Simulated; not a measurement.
# TeO2H2, PBE: a self-consistent calculation at fixed positions

Program: an electronic-structure code (development build), plane waves with its own PAW datasets. The system is an isolated atom, molecule or cluster in a periodic box.

## Input

Lengths are in Å, energies in eV and positions fractional. Keys for the starting density, mixing and convergence are left out.

```yaml
crystal:
  lattice:
    - [13.067146, 0.0, 0.0]
    - [0.0, 13.067146, 0.0]
    - [0.0, 0.0, 13.067146]
  atoms:
    - { symbol: Te, position: [0.5, 0.5, 0.5] }
    - { symbol: O, position: [0.624318714, 0.5, 0.586243686] }
    - { symbol: H, position: [0.611712619, 0.5, 0.65946146] }
    - { symbol: O, position: [0.375681286, 0.5, 0.586243686] }
    - { symbol: H, position: [0.388287381, 0.5, 0.65946146] }
kpoints:
  mp_grid: { grid: [1, 1, 1], shift: [0.0, 0.0, 0.0] }
magnetization:
  spin_polarized: false
scf:
  occupations: { method: fermi_dirac }
  lower_state_search: "off"
hamiltonian:
  pseudopotentials: { kind: paw }
  xc: pbe
total_charge: -1
basis:
  ecutwfc: 420
```

## Result

- Free energy: -8145.4890 eV per cell, -1629.0978 eV per atom (its zero depends on the PAW datasets)
- Energy extrapolated to zero smearing: -8145.3780 eV per cell
- Valence electrons: 31
- k-points at the start of the run: 1
- Spin: not polarised

Electrons near each atom are the smooth valence density's integral over a sphere (radii in Å: Te 1.40, O 0.95, H 0.66). The spheres may overlap, only waves up to 11 Å⁻¹ are summed, and the values aren't ionic charges.

| Atom | Electrons |
|---|---|
| Te 1 | 14.27 |
| O 2 | 5.83 |
| H 3 | 1.04 |
| O 4 | 5.83 |
| H 5 | 1.04 |

Long-wave Fourier components of the smooth valence density, as its integral over the cell times exp(-iG·r), in electrons:

| h k l | d, Å | Re | Im |
|---|---|---|---|
| 0 0 1 | 13.067 | -27.0 | 7.91 |
| 0 1 0 | 13.067 | -29.6 | 0.00 |
| 1 0 0 | 13.067 | -25.6 | 0.00 |
| 0 1 1 | 9.240 | 26.3 | -7.65 |
| 0 1 -1 | 9.240 | 26.3 | 7.65 |
| 1 0 1 | 9.240 | 23.1 | -5.45 |
| 1 0 -1 | 9.240 | 23.1 | 5.45 |
| 1 1 0 | 9.240 | 24.8 | 0.00 |
| 1 -1 0 | 9.240 | 24.8 | 0.00 |
| 1 1 1 | 7.544 | -22.3 | 5.31 |
| 1 1 -1 | 7.544 | -22.3 | -5.31 |
| 1 -1 1 | 7.544 | -22.3 | 5.31 |
| 1 -1 -1 | 7.544 | -22.3 | -5.31 |
| 0 0 2 | 6.534 | 18.9 | -11.7 |

This state isn't known to be the ground state.
